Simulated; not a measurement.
# LaCuGa3, PBE: a self-consistent calculation at fixed positions

Program: an electronic-structure code (development build), plane waves with its own PAW datasets. The cell is strained, with displaced atoms. It was generated, and needn't be a real material.

## Input

Lengths are in Å, energies in eV and positions fractional. Keys for the starting density, mixing and convergence are left out.

```yaml
crystal:
  lattice:
    - [0.019215, 4.416422, 0.001466]
    - [4.42201, 0.019215, -0.015573]
    - [2.239604, 2.216031, -5.412031]
  atoms:
    - { symbol: La, position: [0.087749, 0.134276, 0.727626] }
    - { symbol: Cu, position: [0.564678, 0.513831, 0.995223] }
    - { symbol: Ga, position: [0.890607, 0.370366, 0.220607] }
    - { symbol: Ga, position: [0.433556, 0.870417, 0.213346] }
    - { symbol: Ga, position: [0.757218, 0.752572, 0.520633] }
kpoints:
  mp_grid: { grid: [5, 5, 4], shift: [0.0, 0.0, 0.0] }
magnetization:
  spin_polarized: false
scf:
  occupations: { method: gaussian, width: 0.074 }
  lower_state_search: "off"
hamiltonian:
  pseudopotentials: { kind: paw }
  xc: pbe
basis:
  ecutwfc: 420
```

## Result

- Free energy: -24226.5721 eV per cell, -4845.3144 eV per atom (its zero depends on the PAW datasets)
- Energy extrapolated to zero smearing: -24226.5700 eV per cell
- Valence electrons: 69
- k-points at the start of the run: 51
- Spin: not polarised

Electrons near each atom are the smooth valence density's integral over a sphere (radii in Å: La 1.40, Cu 1.40, Ga 1.40). The spheres may overlap, only waves up to 11 Å⁻¹ are summed, and the values aren't ionic charges.

| Atom | Electrons |
|---|---|
| La 1 | 8.19 |
| Cu 2 | 18.67 |
| Ga 3 | 12.02 |
| Ga 4 | 12.01 |
| Ga 5 | 12.04 |

Long-wave Fourier components of the smooth valence density, as its integral over the cell times exp(-iG·r), in electrons:

| h k l | d, Å | Re | Im |
|---|---|---|---|
| 0 0 1 | 5.405 | 9.66 | -12.6 |
| 0 1 1 | 4.103 | -13.7 | -4.42 |
| 1 0 0 | 4.089 | -10.8 | 16.2 |
| 1 0 1 | 4.087 | -13.0 | 2.87 |
| 0 1 0 | 4.083 | -12.1 | 7.40 |
| 1 1 1 | 3.138 | 7.88 | -7.17 |
| 1 -1 0 | 3.111 | 9.51 | 1.06 |
| 0 1 2 | 2.803 | -13.9 | 10.4 |
| 1 0 -1 | 2.793 | -16.8 | -6.32 |
| 1 0 2 | 2.791 | -12.6 | 13.2 |
| 0 1 -1 | 2.784 | -15.5 | -8.68 |
| 1 1 2 | 2.719 | -0.60 | 16.5 |
| 1 1 0 | 2.709 | 0.75 | -25.8 |
| 1 -1 -1 | 2.703 | -2.70 | -23.8 |

This state isn't known to be the ground state.
